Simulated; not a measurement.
# K2SbAuCl6, BLYP: a self-consistent calculation at fixed positions

Program: an electronic-structure code (development build), plane waves with its own PAW datasets. The cell is a known structure type with other elements put in, then strained and with its atoms displaced. It was generated, and needn't be a real material.

## Input

Lengths are in Å, energies in eV and positions fractional. Keys for the starting density, mixing and convergence are left out.

```yaml
crystal:
  lattice:
    - [0.085671, 5.181344, 5.203292]
    - [5.284395, 0.028367, 5.260596]
    - [5.293801, 5.248054, 0.018962]
  atoms:
    - { symbol: K, position: [0.28284, 0.241974, 0.247213] }
    - { symbol: K, position: [0.71905, 0.801171, 0.765925] }
    - { symbol: Sb, position: [0.964482, 0.963984, 0.066102] }
    - { symbol: Au, position: [0.439571, 0.509817, 0.545694] }
    - { symbol: Cl, position: [0.750424, 0.20491, 0.328345] }
    - { symbol: Cl, position: [0.245135, 0.756145, 0.245612] }
    - { symbol: Cl, position: [0.276409, 0.724963, 0.736477] }
    - { symbol: Cl, position: [0.771683, 0.270383, 0.724745] }
    - { symbol: Cl, position: [0.254065, 0.265028, 0.732157] }
    - { symbol: Cl, position: [0.771247, 0.785878, 0.217579] }
kpoints:
  mp_grid: { grid: [3, 3, 3], shift: [0.5, 0.5, 0.0] }
magnetization:
  spin_polarized: false
scf:
  occupations: { method: fermi_dirac }
  lower_state_search: "off"
hamiltonian:
  pseudopotentials: { kind: paw }
  xc: blyp
basis:
  ecutwfc: 420
```

## Result

- Free energy: -29278.5372 eV per cell, -2927.8537 eV per atom (its zero depends on the PAW datasets)
- Energy extrapolated to zero smearing: -29278.5341 eV per cell
- Valence electrons: 94
- k-points at the start of the run: 14
- Spin: not polarised

Electrons near each atom are the smooth valence density's integral over a sphere (radii in Å: K 1.40, Sb 1.40, Au 1.40, Cl 1.28). The spheres may overlap, only waves up to 11 Å⁻¹ are summed, and the values aren't ionic charges.

| Atom | Electrons |
|---|---|
| K 1 | 7.76 |
| K 2 | 7.78 |
| Sb 3 | 13.51 |
| Au 4 | 18.09 |
| Cl 5 | 6.21 |
| Cl 6 | 6.29 |
| Cl 7 | 6.42 |
| Cl 8 | 6.20 |
| Cl 9 | 6.34 |
| Cl 10 | 6.61 |

Long-wave Fourier components of the smooth valence density, as its integral over the cell times exp(-iG·r), in electrons:

| h k l | d, Å | Re | Im |
|---|---|---|---|
| 1 1 1 | 6.082 | -4.70 | -0.09 |
| 0 0 1 | 6.053 | -7.15 | 0.69 |
| 0 1 0 | 6.038 | -0.58 | 3.24 |
| 1 0 0 | 5.950 | -5.36 | -3.52 |
| 0 1 1 | 5.245 | 25.0 | -5.39 |
| 1 1 0 | 5.222 | 23.6 | 14.7 |
| 1 0 1 | 5.200 | 24.3 | -2.87 |
| 1 2 1 | 3.728 | 25.8 | -1.87 |
| 1 1 2 | 3.727 | 26.2 | -7.45 |
| 0 1 -1 | 3.699 | 23.5 | 15.8 |
| 1 0 -1 | 3.674 | 22.0 | 14.6 |
| 2 1 1 | 3.671 | 24.8 | 6.71 |
| 1 -1 0 | 3.659 | 24.5 | 10.3 |
| 1 2 2 | 3.186 | 4.07 | 1.22 |

This state isn't known to be the ground state.
